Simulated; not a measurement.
# O6PtNa2H6, a composed functional: a self-consistent calculation at fixed positions

Program: an electronic-structure code (development build), plane waves with its own PAW datasets. The cell is strained, with displaced atoms. It was generated, and needn't be a real material.

## Input

Lengths are in Å, energies in eV and positions fractional. Keys for the starting density, mixing and convergence are left out.

```yaml
crystal:
  lattice:
    - [2.839233, 4.967916, -0.017897]
    - [-2.909474, 5.008469, -0.021505]
    - [0.002942, -0.018551, 4.70723]
  atoms:
    - { symbol: O, position: [0.298131, 0.725142, 0.225251] }
    - { symbol: O, position: [0.974671, 0.289092, 0.246458] }
    - { symbol: O, position: [0.726188, 0.981074, 0.250468] }
    - { symbol: O, position: [0.704131, 0.281474, 0.736697] }
    - { symbol: O, position: [0.021401, 0.698423, 0.749648] }
    - { symbol: O, position: [0.275251, 0.02107, 0.745795] }
    - { symbol: Pt, position: [0.001121, 0.000284, 0.998956] }
    - { symbol: Na, position: [0.341232, 0.337466, 0.9983] }
    - { symbol: Na, position: [0.663249, 0.678199, 0.004548] }
    - { symbol: H, position: [0.337454, 0.799899, 0.401324] }
    - { symbol: H, position: [0.844875, 0.357943, 0.401983] }
    - { symbol: H, position: [0.798279, 0.859523, 0.394026] }
    - { symbol: H, position: [0.646906, 0.209301, 0.595147] }
    - { symbol: H, position: [0.133404, 0.657507, 0.606446] }
    - { symbol: H, position: [0.192952, 0.148997, 0.594436] }
kpoints:
  mp_grid: { grid: [4, 4, 4], shift: [0.5, 0.5, 0.5] }
magnetization:
  spin_polarized: false
scf:
  occupations: { method: fermi_dirac }
  lower_state_search: "off"
hamiltonian:
  pseudopotentials: { kind: paw }
  xc: { exchange: r2scan, correlation: pbesol }
basis:
  ecutwfc: 500
```

## Result

- Free energy: -19049.1379 eV per cell, -1269.9425 eV per atom (its zero depends on the PAW datasets)
- Energy extrapolated to zero smearing: -19049.1379 eV per cell
- Valence electrons: 78
- k-points at the start of the run: 32
- Spin: not polarised

Electrons near each atom are the smooth valence density's integral over a sphere (radii in Å: O 0.95, Pt 1.40, Na 1.40, H 0.66). The spheres may overlap, only waves up to 11 Å⁻¹ are summed, and the values aren't ionic charges.

| Atom | Electrons |
|---|---|
| O 1 | 5.89 |
| O 2 | 5.91 |
| O 3 | 5.95 |
| O 4 | 5.92 |
| O 5 | 5.98 |
| O 6 | 5.89 |
| Pt 7 | 17.41 |
| Na 8 | 8.44 |
| Na 9 | 8.47 |
| H 10 | 0.96 |
| H 11 | 1.04 |
| H 12 | 1.22 |
| H 13 | 1.18 |
| H 14 | 1.33 |
| H 15 | 1.07 |

Long-wave Fourier components of the smooth valence density, as its integral over the cell times exp(-iG·r), in electrons:

| h k l | d, Å | Re | Im |
|---|---|---|---|
| 0 1 0 | 5.011 | 13.4 | 0.18 |
| 1 1 0 | 4.988 | 13.8 | 0.05 |
| 1 0 0 | 4.950 | 12.7 | 0.24 |
| 0 0 1 | 4.707 | 26.6 | 0.02 |
| 0 1 -1 | 3.439 | 2.28 | 1.94 |
| 1 1 -1 | 3.437 | 7.20 | 0.55 |
| 0 1 1 | 3.422 | 6.72 | 0.87 |
| 1 0 -1 | 3.416 | 1.27 | -1.20 |
| 1 1 1 | 3.410 | 2.61 | -0.16 |
| 1 0 1 | 3.406 | 6.59 | -0.77 |
| 1 2 0 | 2.896 | 10.2 | -2.21 |
| 1 -1 0 | 2.874 | 10.5 | 0.28 |
| 2 1 0 | 2.861 | 10.7 | -0.88 |
| 0 2 0 | 2.506 | -5.27 | 0.39 |

This state isn't known to be the ground state.
